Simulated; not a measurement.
# TbSi2Ag2, r2SCAN: a self-consistent calculation at fixed positions

Program: an electronic-structure code (development build), plane waves with its own PAW datasets. The cell is strained, with displaced atoms. It was generated, and needn't be a real material.

## Input

Lengths are in Å, energies in eV and positions fractional. Keys for the starting density, mixing and convergence are left out.

```yaml
crystal:
  lattice:
    - [-0.007461, 4.198326, -0.001878]
    - [4.182056, -0.007461, -0.017531]
    - [2.110055, 2.097871, -5.44294]
  atoms:
    - { symbol: Tb, position: [0.002868, 0.998737, 0.998972] }
    - { symbol: Si, position: [0.393979, 0.391671, 0.20394] }
    - { symbol: Si, position: [0.594719, 0.599029, 0.797991] }
    - { symbol: Ag, position: [0.758338, 0.261541, 0.500222] }
    - { symbol: Ag, position: [0.243067, 0.758697, 0.502326] }
kpoints:
  mp_grid: { grid: [5, 5, 4], shift: [0.0, 0.5, 0.5] }
magnetization:
  spin_polarized: false
scf:
  occupations: { method: cold, width: 0.0207 }
hamiltonian:
  pseudopotentials: { kind: paw }
  xc: r2scan
basis:
  ecutwfc: 500
```

## Result

- Free energy: -26439.2936 eV per cell, -5287.8587 eV per atom (its zero depends on the PAW datasets)
- Energy extrapolated to zero smearing: -26439.2934 eV per cell
- Valence electrons: 65
- k-points at the start of the run: 50
- Spin: not polarised

Electrons near each atom are the smooth valence density's integral over a sphere (radii in Å: Tb 1.40, Si 1.40, Ag 1.40). The spheres may overlap, only waves up to 11 Å⁻¹ are summed, and the values aren't ionic charges.

| Atom | Electrons |
|---|---|
| Tb 1 | 16.73 |
| Si 2 | 3.53 |
| Si 3 | 3.54 |
| Ag 4 | 18.21 |
| Ag 5 | 18.21 |

Long-wave Fourier components of the smooth valence density, as its integral over the cell times exp(-iG·r), in electrons:

| h k l | d, Å | Re | Im |
|---|---|---|---|
| 0 0 1 | 5.433 | -15.7 | 0.36 |
| 1 0 1 | 3.917 | 9.41 | -0.24 |
| 1 0 0 | 3.915 | 12.0 | -0.37 |
| 0 1 1 | 3.914 | 10.6 | 0.12 |
| 0 1 0 | 3.892 | 10.4 | 0.04 |
| 1 -1 0 | 2.968 | -11.5 | -1.77 |
| 1 1 1 | 2.958 | -11.5 | 1.99 |
| 0 1 2 | 2.749 | 11.4 | 0.23 |
| 1 0 2 | 2.744 | 12.1 | -0.06 |
| 1 0 -1 | 2.741 | 9.93 | -0.25 |
| 0 1 -1 | 2.727 | 11.6 | 0.01 |
| 0 0 2 | 2.716 | 32.7 | -0.22 |
| 1 -1 -1 | 2.611 | 33.2 | 1.19 |
| 1 1 2 | 2.605 | 33.1 | -1.84 |

This state isn't known to be the ground state.
